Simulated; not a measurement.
# Ba2Gd2Cu2Se6, PBE: a self-consistent calculation at fixed positions

Program: an electronic-structure code (development build), plane waves with its own PAW datasets. The cell is a slab in vacuum. It was generated, and needn't be a real material.

## Input

Lengths are in Å, energies in eV and positions fractional. Keys for the starting density, mixing and convergence are left out.

```yaml
crystal:
  lattice:
    - [10.46967, 0.0, 0.0]
    - [-0.326309, -7.398273, 0.0]
    - [0.0, 0.0, 11.856401]
  atoms:
    - { symbol: Ba, position: [0.752488, 0.589051, 0.187054] }
    - { symbol: Ba, position: [0.25066, 0.524902, 0.033445] }
    - { symbol: Gd, position: [0.006965, 0.164488, 0.29103] }
    - { symbol: Gd, position: [0.513002, 0.159744, 0.297156] }
    - { symbol: Cu, position: [0.743231, 0.134264, 0.104564] }
    - { symbol: Cu, position: [0.257336, 0.003526, 0.121438] }
    - { symbol: Se, position: [0.942908, 0.301004, 0.061462] }
    - { symbol: Se, position: [0.458472, 0.800957, 0.15601] }
    - { symbol: Se, position: [0.071443, 0.822323, 0.159559] }
    - { symbol: Se, position: [0.563634, 0.333364, 0.053283] }
    - { symbol: Se, position: [0.757988, 0.01301, 0.295968] }
    - { symbol: Se, position: [0.254616, 0.260747, 0.254919] }
kpoints:
  mp_grid: { grid: [2, 3, 1], shift: [0.5, 0.5, 0.0] }
magnetization:
  spin_polarized: false
scf:
  occupations: { method: fermi_dirac }
  lower_state_search: "off"
hamiltonian:
  pseudopotentials: { kind: paw }
  xc: pbe
basis:
  ecutwfc: 420
```

## Result

- Free energy: -76625.0916 eV per cell, -6385.4243 eV per atom (its zero depends on the PAW datasets)
- Energy extrapolated to zero smearing: -76624.1392 eV per cell
- Valence electrons: 190
- k-points at the start of the run: 3
- Spin: not polarised

Electrons near each atom are the smooth valence density's integral over a sphere (radii in Å: Ba 1.40, Gd 1.40, Cu 1.40, Se 1.40). The spheres may overlap, only waves up to 11 Å⁻¹ are summed, and the values aren't ionic charges.

| Atom | Electrons |
|---|---|
| Ba 1 | 7.32 |
| Ba 2 | 7.31 |
| Gd 3 | 15.82 |
| Gd 4 | 15.77 |
| Cu 5 | 18.37 |
| Cu 6 | 18.32 |
| Se 7 | 14.95 |
| Se 8 | 14.88 |
| Se 9 | 14.95 |
| Se 10 | 14.93 |
| Se 11 | 15.09 |
| Se 12 | 15.11 |

Long-wave Fourier components of the smooth valence density, as its integral over the cell times exp(-iG·r), in electrons:

| h k l | d, Å | Re | Im |
|---|---|---|---|
| 0 0 1 | 11.856 | 73.0 | -135 |
| 1 0 0 | 10.460 | -1.95 | 1.47 |
| 1 0 1 | 7.844 | -2.57 | -2.28 |
| 1 0 -1 | 7.844 | -0.80 | -2.98 |
| 0 1 0 | 7.398 | 45.5 | -51.2 |
| 0 1 1 | 6.277 | -33.1 | -56.2 |
| 0 1 -1 | 6.277 | 30.9 | 35.2 |
| 1 -1 0 | 6.170 | -13.6 | 4.80 |
| 0 0 2 | 5.928 | -35.7 | -63.7 |
| 1 1 0 | 5.918 | 19.1 | 0.35 |
| 1 -1 1 | 5.473 | -18.1 | -6.03 |
| 1 -1 -1 | 5.473 | -24.6 | -9.38 |
| 1 1 1 | 5.295 | 25.1 | -15.9 |
| 1 1 -1 | 5.295 | 25.7 | -7.41 |

This state isn't known to be the ground state.
